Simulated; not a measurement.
# RhLa2In8, PBE: a self-consistent calculation at fixed positions

Program: an electronic-structure code (development build), plane waves with its own PAW datasets. The cell is disordered. It was generated, and needn't be a real material.

## Input

Lengths are in Å, energies in eV and positions fractional. Keys for the starting density, mixing and convergence are left out.

```yaml
crystal:
  lattice:
    - [5.923492, -0.508184, -0.579941]
    - [-1.146096, 6.527324, 0.090222]
    - [-0.060595, -0.072386, 7.30842]
  atoms:
    - { symbol: Rh, position: [0.718174, 0.265835, 0.686682] }
    - { symbol: La, position: [0.157996, 0.441884, 0.978391] }
    - { symbol: La, position: [0.375871, 0.105945, 0.325398] }
    - { symbol: In, position: [0.947288, 0.713028, 0.235294] }
    - { symbol: In, position: [0.996661, 0.004849, 0.615897] }
    - { symbol: In, position: [0.367213, 0.06077, 0.891983] }
    - { symbol: In, position: [0.60444, 0.575359, 0.466406] }
    - { symbol: In, position: [0.290431, 0.742421, 0.625103] }
    - { symbol: In, position: [0.039297, 0.378441, 0.429134] }
    - { symbol: In, position: [0.780636, 0.042364, 0.099073] }
    - { symbol: In, position: [0.70155, 0.677577, 0.867074] }
kpoints:
  mp_grid: { grid: [3, 3, 3], shift: [0.5, 0.0, 0.0] }
magnetization:
  spin_polarized: false
scf:
  occupations: { method: fermi_dirac }
  lower_state_search: "off"
hamiltonian:
  pseudopotentials: { kind: paw }
  xc: pbe
basis:
  ecutwfc: 420
```

## Result

- Free energy: -63685.5572 eV per cell, -5789.5961 eV per atom (its zero depends on the PAW datasets)
- Energy extrapolated to zero smearing: -63685.4459 eV per cell
- Valence electrons: 143
- k-points at the start of the run: 14
- Spin: not polarised

Electrons near each atom are the smooth valence density's integral over a sphere (radii in Å: Rh 1.40, La 1.40, In 1.40). The spheres may overlap, only waves up to 11 Å⁻¹ are summed, and the values aren't ionic charges.

| Atom | Electrons |
|---|---|
| Rh 1 | 16.15 |
| La 2 | 8.24 |
| La 3 | 8.31 |
| In 4 | 11.67 |
| In 5 | 11.60 |
| In 6 | 11.64 |
| In 7 | 11.58 |
| In 8 | 11.68 |
| In 9 | 11.63 |
| In 10 | 11.58 |
| In 11 | 11.51 |

Long-wave Fourier components of the smooth valence density, as its integral over the cell times exp(-iG·r), in electrons:

| h k l | d, Å | Re | Im |
|---|---|---|---|
| 0 0 1 | 7.267 | -12.7 | 13.7 |
| 0 1 0 | 6.404 | 3.64 | -1.32 |
| 1 0 0 | 5.741 | 7.70 | 12.5 |
| 1 -1 0 | 4.955 | -4.05 | -5.12 |
| 0 1 -1 | 4.859 | 7.77 | -1.90 |
| 1 0 -1 | 4.758 | -1.91 | 15.8 |
| 0 1 1 | 4.752 | 16.2 | 5.31 |
| 1 0 1 | 4.288 | -6.98 | -9.04 |
| 1 -1 -1 | 4.245 | 1.13 | 8.12 |
| 1 -1 1 | 3.959 | 2.95 | -5.64 |
| 1 1 0 | 3.814 | 0.89 | -5.21 |
| 0 0 2 | 3.634 | 3.05 | -2.84 |
| 1 1 -1 | 3.501 | -37.2 | -6.62 |
| 1 1 1 | 3.266 | -8.38 | 35.1 |

This state isn't known to be the ground state.
